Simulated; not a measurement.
# Se4Ca2, r2SCAN: a self-consistent calculation at fixed positions

Program: an electronic-structure code (development build), plane waves with its own PAW datasets. The cell is a known structure type with other elements put in, then strained and with its atoms displaced. It was generated, and needn't be a real material.

## Input

Lengths are in Å, energies in eV and positions fractional. Keys for the starting density, mixing and convergence are left out.

```yaml
crystal:
  lattice:
    - [4.05418, 0.042106, -0.025105]
    - [0.042106, 3.99364, -0.002638]
    - [-0.051295, -0.005391, 8.566525]
  atoms:
    - { symbol: Se, position: [0.022985, 0.016961, 0.983597] }
    - { symbol: Se, position: [0.455957, 0.516568, 0.987063] }
    - { symbol: Se, position: [0.483869, 0.97727, 0.627506] }
    - { symbol: Se, position: [0.954005, 0.462107, 0.349202] }
    - { symbol: Ca, position: [0.545729, 0.997815, 0.270546] }
    - { symbol: Ca, position: [0.014747, 0.57778, 0.756507] }
kpoints:
  mp_grid: { grid: [5, 5, 2], shift: [0.5, 0.5, 0.0] }
magnetization:
  spin_polarized: false
scf:
  occupations: { method: gaussian, width: 0.0466 }
  lower_state_search: "off"
hamiltonian:
  pseudopotentials: { kind: paw }
  xc: r2scan
basis:
  ecutwfc: 500
```

## Result

- Free energy: -25562.0047 eV per cell, -4260.3341 eV per atom (its zero depends on the PAW datasets)
- Energy extrapolated to zero smearing: -25562.0029 eV per cell
- Valence electrons: 84
- k-points at the start of the run: 26
- Spin: not polarised

Electrons near each atom are the smooth valence density's integral over a sphere (radii in Å: Se 1.40, Ca 1.40). The spheres may overlap, only waves up to 11 Å⁻¹ are summed, and the values aren't ionic charges.

| Atom | Electrons |
|---|---|
| Se 1 | 15.00 |
| Se 2 | 14.99 |
| Se 3 | 14.97 |
| Se 4 | 15.02 |
| Ca 5 | 8.54 |
| Ca 6 | 8.63 |

Long-wave Fourier components of the smooth valence density, as its integral over the cell times exp(-iG·r), in electrons:

| h k l | d, Å | Re | Im |
|---|---|---|---|
| 0 0 1 | 8.566 | 9.78 | 1.43 |
| 0 0 2 | 4.283 | 6.76 | 6.54 |
| 1 0 0 | 4.053 | 0.17 | -1.58 |
| 0 1 0 | 3.993 | 1.01 | 2.14 |
| 1 0 -1 | 3.681 | -3.62 | -1.09 |
| 1 0 1 | 3.647 | 9.66 | -11.8 |
| 0 1 -1 | 3.621 | 3.94 | -5.92 |
| 0 1 1 | 3.618 | -9.15 | 7.07 |
| 1 0 -2 | 2.962 | 0.47 | -26.6 |
| 1 0 2 | 2.926 | -6.65 | 13.7 |
| 0 1 -2 | 2.922 | -1.32 | 17.2 |
| 0 1 2 | 2.919 | 6.19 | -21.0 |
| 1 1 0 | 2.875 | -8.30 | -4.23 |
| 0 0 3 | 2.855 | 39.3 | 9.34 |

This state isn't known to be the ground state.
